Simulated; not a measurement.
# Li4In4S8, PBE: a self-consistent calculation at fixed positions

Program: an electronic-structure code (development build), plane waves with its own PAW datasets. The cell is strained, with displaced atoms. It was generated, and needn't be a real material.

## Input

Lengths are in Å, energies in eV and positions fractional. Keys for the starting density, mixing and convergence are left out.

```yaml
crystal:
  lattice:
    - [6.463609, 0.098573, -0.147321]
    - [0.104862, 6.726221, -0.090369]
    - [-0.183184, -0.10563, 7.737625]
  atoms:
    - { symbol: Li, position: [0.565556, 0.146473, 0.392919] }
    - { symbol: Li, position: [0.550189, 0.584317, 0.113657] }
    - { symbol: Li, position: [0.053144, 0.896615, 0.604159] }
    - { symbol: Li, position: [0.111875, 0.422096, 0.90288] }
    - { symbol: In, position: [0.066287, 0.429842, 0.366602] }
    - { symbol: In, position: [0.06557, 0.928843, 0.100488] }
    - { symbol: In, position: [0.580751, 0.556036, 0.617023] }
    - { symbol: In, position: [0.564858, 0.06319, 0.868676] }
    - { symbol: S, position: [0.21395, 0.577268, 0.12178] }
    - { symbol: S, position: [0.213116, 0.099361, 0.36386] }
    - { symbol: S, position: [0.689689, 0.430097, 0.877615] }
    - { symbol: S, position: [0.67398, 0.908072, 0.622119] }
    - { symbol: S, position: [0.671211, 0.417188, 0.35407] }
    - { symbol: S, position: [0.685941, 0.914873, 0.145586] }
    - { symbol: S, position: [0.186532, 0.549891, 0.609439] }
    - { symbol: S, position: [0.179527, 0.114202, 0.878649] }
kpoints:
  mp_grid: { grid: [3, 3, 3], shift: [0.5, 0.0, 0.5] }
magnetization:
  spin_polarized: false
scf:
  occupations: { method: fermi_dirac }
  lower_state_search: "off"
hamiltonian:
  pseudopotentials: { kind: paw }
  xc: pbe
basis:
  ecutwfc: 420
```

## Result

- Free energy: -30438.7401 eV per cell, -1902.4213 eV per atom (its zero depends on the PAW datasets)
- Energy extrapolated to zero smearing: -30438.7401 eV per cell
- Valence electrons: 112
- k-points at the start of the run: 14
- Spin: not polarised

Electrons near each atom are the smooth valence density's integral over a sphere (radii in Å: Li 1.40, In 1.40, S 1.32). The spheres may overlap, only waves up to 11 Å⁻¹ are summed, and the values aren't ionic charges.

| Atom | Electrons |
|---|---|
| Li 1 | 3.36 |
| Li 2 | 3.29 |
| Li 3 | 2.68 |
| Li 4 | 3.41 |
| In 5 | 11.83 |
| In 6 | 11.60 |
| In 7 | 11.73 |
| In 8 | 11.59 |
| S 9 | 5.49 |
| S 10 | 5.43 |
| S 11 | 5.43 |
| S 12 | 5.48 |
| S 13 | 5.52 |
| S 14 | 5.34 |
| S 15 | 5.58 |
| S 16 | 5.48 |

Long-wave Fourier components of the smooth valence density, as the integral over the cell of the density times exp(-iG·r), in electrons:

| h k l | d, Å | Re | Im |
|---|---|---|---|
| 0 0 1 | 7.729 | 0.98 | -1.19 |
| 0 1 0 | 6.722 | -2.90 | -2.58 |
| 1 0 0 | 6.456 | -2.16 | -0.67 |
| 0 1 -1 | 5.139 | 21.5 | -0.53 |
| 1 0 -1 | 5.071 | 11.6 | 16.7 |
| 0 1 1 | 5.008 | 20.5 | 2.91 |
| 1 0 1 | 4.847 | -7.62 | -20.4 |
| 1 1 0 | 4.728 | -2.07 | 1.20 |
| 1 -1 0 | 4.588 | 2.77 | 0.16 |
| 1 1 -1 | 4.129 | 4.50 | 6.88 |
| 1 -1 -1 | 3.971 | -2.62 | -5.88 |
| 1 1 1 | 3.943 | 4.65 | 4.97 |
| 1 -1 1 | 3.920 | -0.98 | -4.86 |
| 0 0 2 | 3.865 | 2.88 | 0.34 |

This state isn't known to be the ground state.
